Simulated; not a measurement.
# SbPd, r2SCAN with spin-orbit coupling: a self-consistent calculation at fixed positions

Program: an electronic-structure code (development build), plane waves with its own PAW datasets. The cell is a known structure type with other elements put in, at an estimated volume. It was generated, and needn't be a real material.

## Input

Lengths are in Å, energies in eV and positions fractional. Keys for the starting density, mixing and convergence are left out.

```yaml
crystal:
  lattice:
    - [0.0, 2.789907, 2.789907]
    - [2.789907, 0.0, 2.789907]
    - [2.789907, 2.789907, 0.0]
  atoms:
    - { symbol: Sb, position: [0.0, 0.0, 0.0] }
    - { symbol: Pd, position: [0.5, 0.5, 0.5] }
kpoints:
  mp_grid: { grid: [6, 6, 6], shift: [0.0, 0.0, 0.0] }
magnetization:
  noncollinear: true
  spin_orbit: true
scf:
  occupations: { method: fermi_dirac, width: 0.0271 }
hamiltonian:
  pseudopotentials: { kind: paw_fr }
  xc: r2scan
basis:
  ecutwfc: 500
```

## Result

- Free energy: -13467.2138 eV per cell, -6733.6069 eV per atom (its zero depends on the PAW datasets)
- Energy extrapolated to zero smearing: -13467.2119 eV per cell
- Valence electrons: 33
- k-points at the start of the run: 16
- Spin: spinor wavefunctions, with every site's spin moment under 0.01 μB

Electrons near each atom are the smooth valence density's integral over a sphere (radii in Å: Sb 1.40, Pd 1.40). The spheres may overlap, only waves up to 11 Å⁻¹ are summed, and the values aren't ionic charges.

| Atom | Electrons |
|---|---|
| Sb 1 | 13.07 |
| Pd 2 | 17.34 |

Long-wave Fourier components of the smooth valence density, as its integral over the cell times exp(-iG·r), in electrons:

| h k l | d, Å | Re | Im |
|---|---|---|---|
| 0 0 1 | 3.221 | -2.97 | 0.00 |
| 0 1 0 | 3.221 | -2.97 | 0.00 |
| 1 0 0 | 3.221 | -2.97 | 0.00 |
| 1 1 1 | 3.221 | -2.97 | 0.00 |
| 0 1 1 | 2.790 | 19.2 | 0.00 |
| 1 0 1 | 2.790 | 19.2 | 0.00 |
| 1 1 0 | 2.790 | 19.2 | 0.00 |
| 0 1 -1 | 1.973 | 13.0 | 0.00 |
| 1 0 -1 | 1.973 | 13.0 | 0.00 |
| 1 1 2 | 1.973 | 13.0 | 0.00 |
| 1 2 1 | 1.973 | 13.0 | 0.00 |
| 1 -1 0 | 1.973 | 13.0 | 0.00 |
| 2 1 1 | 1.973 | 13.0 | 0.00 |
| 0 1 2 | 1.682 | -0.79 | 0.00 |

This state isn't known to be the ground state.
